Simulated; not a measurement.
# Ag2As4CePr, PBE: a self-consistent calculation at fixed positions

Program: an electronic-structure code (development build), plane waves with its own PAW datasets. The cell is a crystal's, with a point defect. It was generated, and needn't be a real material.

## Input

Lengths are in Å, energies in eV and positions fractional. Keys for the starting density, mixing and convergence are left out.

```yaml
crystal:
  lattice:
    - [3.960571, 0.044665, -0.014151]
    - [0.044665, 3.994322, 0.085549]
    - [-0.03653, 0.220837, 9.935311]
  atoms:
    - { symbol: Ag, position: [0.763616, 0.249189, 0.994984] }
    - { symbol: Ag, position: [0.236632, 0.745114, 0.006537] }
    - { symbol: As, position: [0.253301, 0.244701, 0.174923] }
    - { symbol: As, position: [0.766439, 0.753129, 0.815995] }
    - { symbol: Ce, position: [0.275487, 0.18915, 0.733835] }
    - { symbol: Pr, position: [0.750395, 0.722741, 0.277904] }
    - { symbol: As, position: [0.770868, 0.213898, 0.50325] }
    - { symbol: As, position: [0.214506, 0.760243, 0.499442] }
kpoints:
  mp_grid: { grid: [5, 5, 2], shift: [0.5, 0.5, 0.5] }
magnetization:
  spin_polarized: true
scf:
  occupations: { method: fermi_dirac, width: 0.1451 }
hamiltonian:
  pseudopotentials: { kind: paw }
  xc: pbe
basis:
  ecutwfc: 420
```

## Result

- Free energy: -48121.4008 eV per cell, -6015.1751 eV per atom (its zero depends on the PAW datasets)
- Energy extrapolated to zero smearing: -48121.0717 eV per cell
- Valence electrons: 123
- k-points at the start of the run: 25
- Spin: collinear
- Total spin moment of the cell: about 1.9 μB

Electrons near each atom are the smooth valence density's integral over a sphere (radii in Å: Ag 1.40, As 1.40, Ce 1.40, Pr 1.40). The spheres may overlap, only waves up to 11 Å⁻¹ are summed, and the values aren't ionic charges. The spin moments are the program's own, from other spheres that don't overlap.

| Atom | Electrons | Spin moment, μB |
|---|---|---|
| Ag 1 | 18.30 | -0.01 |
| Ag 2 | 18.31 | -0.01 |
| As 3 | 14.30 | -0.04 |
| As 4 | 14.33 | -0.01 |
| Ce 5 | 9.48 | -0.05 |
| Pr 6 | 10.54 | 1.90 |
| As 7 | 14.12 | -0.01 |
| As 8 | 14.13 | -0.01 |

Long-wave Fourier components of the smooth valence density, as its integral over the cell times exp(-iG·r), in electrons:

| h k l | d, Å | Re | Im |
|---|---|---|---|
| 0 0 1 | 9.928 | 16.8 | -0.48 |
| 0 0 2 | 4.964 | 24.8 | -0.14 |
| 0 1 0 | 3.991 | 4.87 | 1.71 |
| 1 0 0 | 3.960 | 6.55 | 1.27 |
| 0 1 1 | 3.760 | -9.88 | 2.01 |
| 1 0 -1 | 3.688 | 7.51 | -1.72 |
| 1 0 1 | 3.668 | -9.74 | -1.14 |
| 0 1 -1 | 3.648 | 3.24 | -4.97 |
| 0 0 3 | 3.309 | -10.4 | -1.20 |
| 0 1 2 | 3.179 | -16.3 | -2.67 |
| 1 0 -2 | 3.108 | 26.2 | -2.61 |
| 1 0 2 | 3.084 | -14.3 | -0.48 |
| 0 1 -2 | 3.046 | 18.6 | -0.88 |
| 1 1 0 | 2.843 | 15.0 | 2.17 |

This state isn't known to be the ground state. An open f shell has many self-consistent states, and a run often ends in a higher one.
